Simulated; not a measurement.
# AsSbNa2Ti2O, r2SCAN: a self-consistent calculation at fixed positions

Program: an electronic-structure code (development build), plane waves with its own PAW datasets. The cell is a crystal's, with a point defect. It was generated, and needn't be a real material.

## Input

Lengths are in Å, energies in eV and positions fractional. Keys for the starting density, mixing and convergence are left out.

```yaml
crystal:
  lattice:
    - [-0.029552, 4.175488, 0.032562]
    - [4.181693, -0.029552, 0.006926]
    - [2.062263, 2.008049, -8.110203]
  atoms:
    - { symbol: As, position: [0.123193, 0.122168, 0.759454] }
    - { symbol: Sb, position: [0.881396, 0.86574, 0.243532] }
    - { symbol: Na, position: [0.307151, 0.316585, 0.367169] }
    - { symbol: Na, position: [0.666443, 0.670544, 0.638437] }
    - { symbol: Ti, position: [0.502976, 0.990709, 0.999065] }
    - { symbol: Ti, position: [0.0024, 0.508569, 0.996665] }
    - { symbol: O, position: [0.513084, 0.505665, 0.000894] }
kpoints:
  mp_grid: { grid: [5, 5, 3], shift: [0.5, 0.0, 0.0] }
magnetization:
  spin_polarized: false
scf:
  occupations: { method: fermi_dirac }
  lower_state_search: "off"
hamiltonian:
  pseudopotentials: { kind: paw }
  xc: r2scan
basis:
  ecutwfc: 500
```

## Result

- Free energy: -19924.7279 eV per cell, -2846.3897 eV per atom (its zero depends on the PAW datasets)
- Energy extrapolated to zero smearing: -19924.6667 eV per cell
- Valence electrons: 78
- k-points at the start of the run: 38
- Spin: not polarised

Electrons near each atom are the smooth valence density's integral over a sphere (radii in Å: As 1.40, Sb 1.40, Na 1.40, Ti 1.40, O 0.95). The spheres may overlap, only waves up to 11 Å⁻¹ are summed, and the values aren't ionic charges.

| Atom | Electrons |
|---|---|
| As 1 | 14.08 |
| Sb 2 | 13.30 |
| Na 3 | 8.27 |
| Na 4 | 8.25 |
| Ti 5 | 10.93 |
| Ti 6 | 10.93 |
| O 7 | 5.74 |

Long-wave Fourier components of the smooth valence density, as its integral over the cell times exp(-iG·r), in electrons:

| h k l | d, Å | Re | Im |
|---|---|---|---|
| 0 0 1 | 8.129 | 18.1 | 0.77 |
| 0 0 2 | 4.065 | -2.19 | 0.98 |
| 1 0 0 | 4.059 | 5.33 | -0.93 |
| 0 1 0 | 4.053 | 4.34 | 0.89 |
| 0 1 1 | 4.046 | 6.60 | 2.04 |
| 1 0 1 | 4.028 | 5.69 | 0.45 |
| 1 0 -1 | 3.333 | -4.81 | 0.84 |
| 0 1 -1 | 3.316 | -5.31 | 0.45 |
| 0 1 2 | 3.305 | -4.21 | 1.59 |
| 1 0 2 | 3.282 | -4.74 | 2.63 |
| 1 -1 0 | 2.975 | 22.2 | -0.32 |
| 1 1 1 | 2.934 | 22.0 | 1.07 |
| 1 -1 -1 | 2.802 | -16.4 | -1.56 |
| 1 -1 1 | 2.786 | -17.5 | 0.88 |

This state isn't known to be the ground state.
